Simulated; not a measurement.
# Fe6P3, r2SCAN: a self-consistent calculation at fixed positions

Program: an electronic-structure code (development build), plane waves with its own PAW datasets. The cell is strained, with displaced atoms. It was generated, and needn't be a real material.

## Input

Lengths are in Å, energies in eV and positions fractional. Keys for the starting density, mixing and convergence are left out.

```yaml
crystal:
  lattice:
    - [2.814568, 4.80021, 0.024636]
    - [-3.005626, 4.910517, 0.109951]
    - [-0.051849, 0.047223, 3.549725]
  atoms:
    - { symbol: Fe, position: [0.260183, 0.802876, 0.026716] }
    - { symbol: Fe, position: [0.742955, 0.032632, 0.944223] }
    - { symbol: Fe, position: [0.973256, 0.257823, 0.120051] }
    - { symbol: Fe, position: [0.580936, 0.38012, 0.473086] }
    - { symbol: Fe, position: [0.378005, 0.020628, 0.473267] }
    - { symbol: Fe, position: [0.02827, 0.532405, 0.553162] }
    - { symbol: P, position: [0.000531, 0.012461, 0.514072] }
    - { symbol: P, position: [0.306655, 0.360043, 0.994362] }
    - { symbol: P, position: [0.682454, 0.691007, 0.973326] }
kpoints:
  mp_grid: { grid: [4, 4, 5], shift: [0.0, 0.0, 0.5] }
magnetization:
  spin_polarized: false
scf:
  occupations: { method: methfessel_paxton, width: 0.0422 }
  lower_state_search: "off"
hamiltonian:
  pseudopotentials: { kind: paw }
  xc: r2scan
basis:
  ecutwfc: 500
```

## Result

- Free energy: -29189.8393 eV per cell, -3243.3155 eV per atom (its zero depends on the PAW datasets)
- Energy extrapolated to zero smearing: -29189.8392 eV per cell
- Valence electrons: 111
- k-points at the start of the run: 42
- Spin: not polarised

Electrons near each atom are the smooth valence density's integral over a sphere (radii in Å: Fe 1.40, P 1.39). The spheres may overlap, only waves up to 11 Å⁻¹ are summed, and the values aren't ionic charges.

| Atom | Electrons |
|---|---|
| Fe 1 | 16.59 |
| Fe 2 | 16.77 |
| Fe 3 | 17.15 |
| Fe 4 | 16.09 |
| Fe 5 | 16.28 |
| Fe 6 | 16.25 |
| P 7 | 6.38 |
| P 8 | 5.47 |
| P 9 | 5.29 |

Long-wave Fourier components of the smooth valence density, as its integral over the cell times exp(-iG·r), in electrons:

| h k l | d, Å | Re | Im |
|---|---|---|---|
| 0 1 0 | 5.074 | 7.66 | -12.0 |
| 1 0 0 | 4.906 | 4.61 | -3.12 |
| 1 1 0 | 4.851 | 5.47 | -4.98 |
| 0 0 1 | 3.548 | -0.85 | -5.77 |
| 0 1 1 | 2.962 | 10.1 | 7.04 |
| 1 -1 0 | 2.908 | -26.2 | 0.00 |
| 1 1 1 | 2.900 | 3.08 | -7.57 |
| 1 0 -1 | 2.890 | 15.6 | 6.01 |
| 1 2 0 | 2.873 | -1.42 | -4.22 |
| 1 0 1 | 2.860 | 6.79 | 3.97 |
| 0 1 -1 | 2.856 | 25.3 | 7.97 |
| 1 1 -1 | 2.828 | 31.2 | 4.24 |
| 2 1 0 | 2.782 | -26.6 | -0.02 |
| 0 2 0 | 2.537 | 11.2 | 7.01 |

This state isn't known to be the ground state.
